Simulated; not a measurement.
# Rb2FeCl6Br, PBE: a self-consistent calculation at fixed positions

Program: an electronic-structure code (development build), plane waves with its own PAW datasets. The cell is a known structure type with other elements put in, then strained and with its atoms displaced. It was generated, and needn't be a real material.

## Input

Lengths are in Å, energies in eV and positions fractional. Keys for the starting density, mixing and convergence are left out.

```yaml
crystal:
  lattice:
    - [0.051301, 5.333004, 5.193909]
    - [5.097968, 0.164123, 5.081087]
    - [5.176918, 5.299133, 0.085173]
  atoms:
    - { symbol: Rb, position: [0.756178, 0.73315, 0.728616] }
    - { symbol: Rb, position: [0.234666, 0.266226, 0.262902] }
    - { symbol: Fe, position: [0.019543, 0.997282, 0.956772] }
    - { symbol: Cl, position: [0.788851, 0.747618, 0.210055] }
    - { symbol: Cl, position: [0.235981, 0.217912, 0.757893] }
    - { symbol: Cl, position: [0.2164, 0.781246, 0.739881] }
    - { symbol: Cl, position: [0.784889, 0.231834, 0.219355] }
    - { symbol: Cl, position: [0.752705, 0.233986, 0.805761] }
    - { symbol: Cl, position: [0.230352, 0.766206, 0.204818] }
    - { symbol: Br, position: [0.498751, 0.470966, 0.512662] }
kpoints:
  mp_grid: { grid: [3, 3, 3], shift: [0.5, 0.0, 0.0] }
magnetization:
  spin_polarized: false
scf:
  occupations: { method: fermi_dirac }
  lower_state_search: "off"
hamiltonian:
  pseudopotentials: { kind: paw }
  xc: pbe
basis:
  ecutwfc: 420
```

## Result

- Free energy: -20284.2560 eV per cell, -2028.4256 eV per atom (its zero depends on the PAW datasets)
- Energy extrapolated to zero smearing: -20284.0344 eV per cell
- Valence electrons: 83
- k-points at the start of the run: 14
- Spin: not polarised

Electrons near each atom are the smooth valence density's integral over a sphere (radii in Å: Rb 1.40, Fe 1.40, Cl 1.28, Br 1.40). The spheres may overlap, only waves up to 11 Å⁻¹ are summed, and the values aren't ionic charges.

| Atom | Electrons |
|---|---|
| Rb 1 | 7.43 |
| Rb 2 | 7.43 |
| Fe 3 | 15.73 |
| Cl 4 | 6.16 |
| Cl 5 | 6.22 |
| Cl 6 | 6.21 |
| Cl 7 | 6.14 |
| Cl 8 | 6.21 |
| Cl 9 | 6.16 |
| Br 10 | 5.87 |

Long-wave Fourier components of the smooth valence density, as its integral over the cell times exp(-iG·r), in electrons:

| h k l | d, Å | Re | Im |
|---|---|---|---|
| 1 1 1 | 6.055 | 15.4 | 2.09 |
| 1 0 0 | 5.977 | 15.0 | -1.82 |
| 0 0 1 | 5.925 | 13.1 | 4.22 |
| 0 1 0 | 5.806 | 11.6 | -0.64 |
| 1 0 1 | 5.230 | 17.6 | 2.38 |
| 0 1 1 | 5.111 | 16.5 | 5.11 |
| 1 1 0 | 5.092 | 17.1 | -1.16 |
| 2 1 1 | 3.720 | 18.4 | 1.51 |
| 1 1 2 | 3.702 | 17.7 | 6.52 |
| 1 0 -1 | 3.618 | 17.1 | -1.10 |
| 1 -1 0 | 3.610 | 17.7 | -4.48 |
| 1 2 1 | 3.596 | 17.1 | 1.68 |
| 0 1 -1 | 3.580 | 17.6 | -4.18 |
| 2 1 2 | 3.194 | 1.46 | 3.11 |

This state isn't known to be the ground state.
